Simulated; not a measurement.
# Be2Si2Na2, PBE: a self-consistent calculation at fixed positions

Program: an electronic-structure code (development build), plane waves with its own PAW datasets. The cell is a known structure type with other elements put in, then strained and with its atoms displaced. It was generated, and needn't be a real material.

## Input

Lengths are in Å, energies in eV and positions fractional. Keys for the starting density, mixing and convergence are left out.

```yaml
crystal:
  lattice:
    - [3.929356, 0.000131, 0.017264]
    - [0.000131, 3.961032, -0.025644]
    - [0.030807, -0.045762, 7.051894]
  atoms:
    - { symbol: Be, position: [0.766464, 0.275086, 0.007107] }
    - { symbol: Be, position: [0.277743, 0.728692, 0.98495] }
    - { symbol: Si, position: [0.271451, 0.232299, 0.191969] }
    - { symbol: Si, position: [0.756829, 0.742805, 0.763466] }
    - { symbol: Na, position: [0.289309, 0.259311, 0.626753] }
    - { symbol: Na, position: [0.752909, 0.738548, 0.391141] }
kpoints:
  mp_grid: { grid: [5, 5, 3], shift: [0.0, 0.5, 0.0] }
magnetization:
  spin_polarized: false
scf:
  occupations: { method: fermi_dirac, width: 0.0302 }
  lower_state_search: "off"
hamiltonian:
  pseudopotentials: { kind: paw }
  xc: pbe
basis:
  ecutwfc: 420
```

## Result

- Free energy: -4428.3873 eV per cell, -738.0645 eV per atom (its zero depends on the PAW datasets)
- Energy extrapolated to zero smearing: -4428.3822 eV per cell
- Valence electrons: 30
- k-points at the start of the run: 38
- Spin: not polarised

Electrons near each atom are the smooth valence density's integral over a sphere (radii in Å: Be 1.31, Si 1.40, Na 1.40). The spheres may overlap, only waves up to 11 Å⁻¹ are summed, and the values aren't ionic charges.

| Atom | Electrons |
|---|---|
| Be 1 | 1.66 |
| Be 2 | 1.65 |
| Si 3 | 3.18 |
| Si 4 | 3.12 |
| Na 5 | 8.37 |
| Na 6 | 8.37 |

Long-wave Fourier components of the smooth valence density, as its integral over the cell times exp(-iG·r), in electrons:

| h k l | d, Å | Re | Im |
|---|---|---|---|
| 0 0 1 | 7.051 | -7.63 | 0.97 |
| 0 1 0 | 3.961 | -1.13 | 0.00 |
| 1 0 0 | 3.929 | -1.92 | 0.22 |
| 0 0 2 | 3.526 | -0.01 | -0.92 |
| 0 1 -1 | 3.473 | -5.83 | -0.74 |
| 1 0 1 | 3.445 | 7.46 | -2.17 |
| 0 1 1 | 3.434 | 6.86 | -1.16 |
| 1 0 -1 | 3.420 | -5.58 | -0.01 |
| 1 1 0 | 2.790 | -13.5 | 1.47 |
| 1 -1 0 | 2.789 | 13.6 | -1.97 |
| 0 1 -2 | 2.651 | 12.8 | 1.38 |
| 1 0 2 | 2.636 | -12.5 | 2.93 |
| 0 1 2 | 2.617 | -13.1 | 1.09 |
| 1 0 -2 | 2.613 | 12.6 | -0.41 |

This state isn't known to be the ground state.
